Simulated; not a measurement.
# Br8Pa2, BLYP: a self-consistent calculation at fixed positions

Program: an electronic-structure code (development build), plane waves with its own PAW datasets. The cell is strained, with displaced atoms. It was generated, and needn't be a real material.

## Input

Lengths are in Å, energies in eV and positions fractional. Keys for the starting density, mixing and convergence are left out.

```yaml
crystal:
  lattice:
    - [-4.574915, 4.475411, 4.127276]
    - [4.475179, -4.609868, 4.165781]
    - [4.608883, 4.643836, -4.276384]
  atoms:
    - { symbol: Br, position: [0.352607, 0.770811, 0.527488] }
    - { symbol: Br, position: [0.771725, 0.685822, 0.419807] }
    - { symbol: Br, position: [0.734853, 0.799044, 0.946] }
    - { symbol: Br, position: [0.808883, 0.371523, 0.078697] }
    - { symbol: Br, position: [0.578176, 0.160117, 0.442748] }
    - { symbol: Br, position: [0.194009, 0.671556, 0.951995] }
    - { symbol: Br, position: [0.29503, 0.244916, 0.080414] }
    - { symbol: Br, position: [0.235775, 0.276632, 0.611013] }
    - { symbol: Pa, position: [0.111543, 0.873089, 0.278489] }
    - { symbol: Pa, position: [0.866898, 0.098058, 0.744952] }
kpoints:
  mp_grid: { grid: [3, 3, 3], shift: [0.5, 0.0, 0.5] }
magnetization:
  spin_polarized: false
scf:
  occupations: { method: cold, width: 0.0185 }
  lower_state_search: "off"
hamiltonian:
  pseudopotentials: { kind: paw }
  xc: blyp
total_charge: 1
basis:
  ecutwfc: 420
```

## Result

- Free energy: -49737.3708 eV per cell, -4973.7371 eV per atom (its zero depends on the PAW datasets)
- Energy extrapolated to zero smearing: -49737.3690 eV per cell
- Valence electrons: 81
- k-points at the start of the run: 14
- Spin: not polarised

Electrons near each atom are the smooth valence density's integral over a sphere (radii in Å: Br 1.40, Pa 1.40). The spheres may overlap, only waves up to 11 Å⁻¹ are summed, and the values aren't ionic charges.

| Atom | Electrons |
|---|---|
| Br 1 | 6.07 |
| Br 2 | 6.02 |
| Br 3 | 6.02 |
| Br 4 | 6.02 |
| Br 5 | 6.07 |
| Br 6 | 5.99 |
| Br 7 | 5.98 |
| Br 8 | 6.02 |
| Pa 9 | 9.46 |
| Pa 10 | 9.38 |

Long-wave Fourier components of the smooth valence density, as its integral over the cell times exp(-iG·r), in electrons:

| h k l | d, Å | Re | Im |
|---|---|---|---|
| 0 0 1 | 6.456 | -1.40 | -1.91 |
| 1 -1 0 | 6.412 | 2.04 | -2.53 |
| 0 1 -1 | 6.234 | -14.4 | -3.40 |
| 1 0 -1 | 6.197 | 12.8 | 1.82 |
| 0 1 0 | 6.050 | 10.3 | 2.42 |
| 1 0 0 | 6.036 | 8.42 | -0.92 |
| 1 -1 1 | 4.558 | -20.2 | 3.86 |
| 1 -1 -1 | 4.541 | 21.0 | -0.35 |
| 1 1 -1 | 4.144 | 1.72 | 0.52 |
| 0 1 -2 | 3.723 | 5.03 | 0.25 |
| 1 0 -2 | 3.711 | -3.97 | -1.37 |
| 1 -2 1 | 3.674 | -1.97 | 3.28 |
| 2 -1 -1 | 3.651 | -2.08 | 1.23 |
| 1 -2 0 | 3.631 | -0.88 | 4.05 |

This state isn't known to be the ground state.
